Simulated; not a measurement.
# Cu2P4Li2, PBE: a self-consistent calculation at fixed positions

Program: an electronic-structure code (development build), plane waves with its own PAW datasets. The cell is a known structure type with other elements put in, then strained and with its atoms displaced. It was generated, and needn't be a real material.

## Input

Lengths are in Å, energies in eV and positions fractional. Keys for the starting density, mixing and convergence are left out.

```yaml
crystal:
  lattice:
    - [2.374176, 2.352452, -0.014862]
    - [2.370928, -2.349224, -0.052368]
    - [0.122973, -0.06819, -8.885042]
  atoms:
    - { symbol: Cu, position: [0.232349, 0.221541, 0.490822] }
    - { symbol: Cu, position: [0.738754, 0.820302, 0.511022] }
    - { symbol: P, position: [0.221088, 0.257113, 0.001385] }
    - { symbol: P, position: [0.703488, 0.720982, 0.980923] }
    - { symbol: Li, position: [0.273859, 0.714537, 0.762244] }
    - { symbol: Li, position: [0.738483, 0.232908, 0.24036] }
    - { symbol: P, position: [0.21532, 0.794115, 0.335578] }
    - { symbol: P, position: [0.75514, 0.250991, 0.664329] }
kpoints:
  mp_grid: { grid: [5, 5, 2], shift: [0.0, 0.0, 0.0] }
magnetization:
  spin_polarized: false
scf:
  occupations: { method: fermi_dirac }
  lower_state_search: "off"
hamiltonian:
  pseudopotentials: { kind: paw }
  xc: pbe
basis:
  ecutwfc: 420
```

## Result

- Free energy: -16681.1842 eV per cell, -2085.1480 eV per atom (its zero depends on the PAW datasets)
- Energy extrapolated to zero smearing: -16681.1329 eV per cell
- Valence electrons: 64
- k-points at the start of the run: 26
- Spin: not polarised

Electrons near each atom are the smooth valence density's integral over a sphere (radii in Å: Cu 1.40, P 1.39, Li 1.40). The spheres may overlap, only waves up to 11 Å⁻¹ are summed, and the values aren't ionic charges.

| Atom | Electrons |
|---|---|
| Cu 1 | 19.88 |
| Cu 2 | 19.89 |
| P 3 | 4.72 |
| P 4 | 4.73 |
| Li 5 | 3.20 |
| Li 6 | 3.14 |
| P 7 | 5.10 |
| P 8 | 5.13 |

Long-wave Fourier components of the smooth valence density, as its integral over the cell times exp(-iG·r), in electrons:

| h k l | d, Å | Re | Im |
|---|---|---|---|
| 0 0 1 | 8.882 | -31.9 | 0.70 |
| 0 0 2 | 4.441 | 31.4 | 0.38 |
| 1 0 0 | 3.342 | 0.48 | 0.05 |
| 0 1 0 | 3.336 | 9.12 | -1.36 |
| 0 1 1 | 3.155 | -12.2 | 0.33 |
| 1 0 1 | 3.137 | -2.80 | -0.90 |
| 1 0 -1 | 3.119 | 0.58 | 0.56 |
| 0 1 -1 | 3.092 | -7.18 | 2.11 |
| 0 0 3 | 2.961 | -22.5 | 1.05 |
| 0 1 2 | 2.708 | 8.17 | -1.47 |
| 1 0 2 | 2.681 | 6.61 | 0.30 |
| 1 0 -2 | 2.659 | -5.23 | -0.49 |
| 0 1 -2 | 2.629 | 7.66 | -0.78 |
| 1 1 0 | 2.372 | -20.8 | 0.78 |

This state isn't known to be the ground state.
